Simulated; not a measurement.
# AuHgCl6Tm2, a composed functional: a self-consistent calculation at fixed positions

Program: an electronic-structure code (development build), plane waves with its own PAW datasets. The cell is a known structure type with other elements put in, then strained and with its atoms displaced. It was generated, and needn't be a real material.

## Input

Lengths are in Å, energies in eV and positions fractional. Keys for the starting density, mixing and convergence are left out.

```yaml
crystal:
  lattice:
    - [-0.003552, 6.939676, -0.025715]
    - [6.958326, -0.003552, -0.007748]
    - [3.483055, 3.486874, -5.11361]
  atoms:
    - { symbol: Au, position: [0.991494, 0.974078, 0.03091] }
    - { symbol: Hg, position: [0.492835, 0.490863, 0.990756] }
    - { symbol: Cl, position: [0.28353, 0.29368, 0.396002] }
    - { symbol: Cl, position: [0.681836, 0.708839, 0.597965] }
    - { symbol: Tm, position: [0.750088, 0.264958, 0.491634] }
    - { symbol: Tm, position: [0.2399, 0.75266, 0.508851] }
    - { symbol: Cl, position: [0.251995, 0.237536, 0.967327] }
    - { symbol: Cl, position: [0.211637, 0.778654, 0.022367] }
    - { symbol: Cl, position: [0.779867, 0.784354, 0.982183] }
    - { symbol: Cl, position: [0.798731, 0.223953, 0.984964] }
kpoints:
  mp_grid: { grid: [3, 3, 4], shift: [0.0, 0.5, 0.5] }
magnetization:
  spin_polarized: false
scf:
  occupations: { method: fermi_dirac, width: 0.0469 }
  lower_state_search: standard
hamiltonian:
  pseudopotentials: { kind: paw }
  xc: { exchange: r2scan, correlation: pbe }
basis:
  ecutwfc: 500
```

## Result

- Free energy: -59332.4693 eV per cell, -5933.2469 eV per atom (its zero depends on the PAW datasets)
- Energy extrapolated to zero smearing: -59332.3540 eV per cell
- Valence electrons: 127
- k-points at the start of the run: 18
- Spin: not polarised

Electrons near each atom are the smooth valence density's integral over a sphere (radii in Å: Au 1.40, Hg 1.40, Cl 1.28, Tm 1.40). The spheres may overlap, only waves up to 11 Å⁻¹ are summed, and the values aren't ionic charges.

| Atom | Electrons |
|---|---|
| Au 1 | 18.71 |
| Hg 2 | 19.39 |
| Cl 3 | 6.56 |
| Cl 4 | 6.69 |
| Tm 5 | 20.78 |
| Tm 6 | 20.78 |
| Cl 7 | 6.46 |
| Cl 8 | 6.66 |
| Cl 9 | 6.44 |
| Cl 10 | 6.46 |

Long-wave Fourier components of the smooth valence density, as its integral over the cell times exp(-iG·r), in electrons:

| h k l | d, Å | Re | Im |
|---|---|---|---|
| 1 0 1 | 5.756 | -0.22 | -4.51 |
| 0 1 1 | 5.753 | 0.07 | -2.39 |
| 0 1 0 | 5.741 | -1.93 | 1.67 |
| 1 0 0 | 5.717 | 1.00 | -0.45 |
| 0 0 1 | 5.097 | 6.47 | -0.67 |
| 1 -1 0 | 4.916 | 5.39 | -4.11 |
| 1 1 1 | 4.911 | 4.41 | 4.65 |
| 1 1 2 | 3.549 | 55.1 | -3.11 |
| 1 -1 1 | 3.545 | 54.3 | 0.11 |
| 1 -1 -1 | 3.532 | 56.0 | 0.91 |
| 1 1 0 | 3.525 | 54.3 | 3.81 |
| 0 2 1 | 3.479 | 53.4 | 0.43 |
| 2 0 1 | 3.470 | 53.1 | 5.98 |
| 1 0 2 | 3.061 | 3.61 | -4.90 |

This state isn't known to be the ground state.
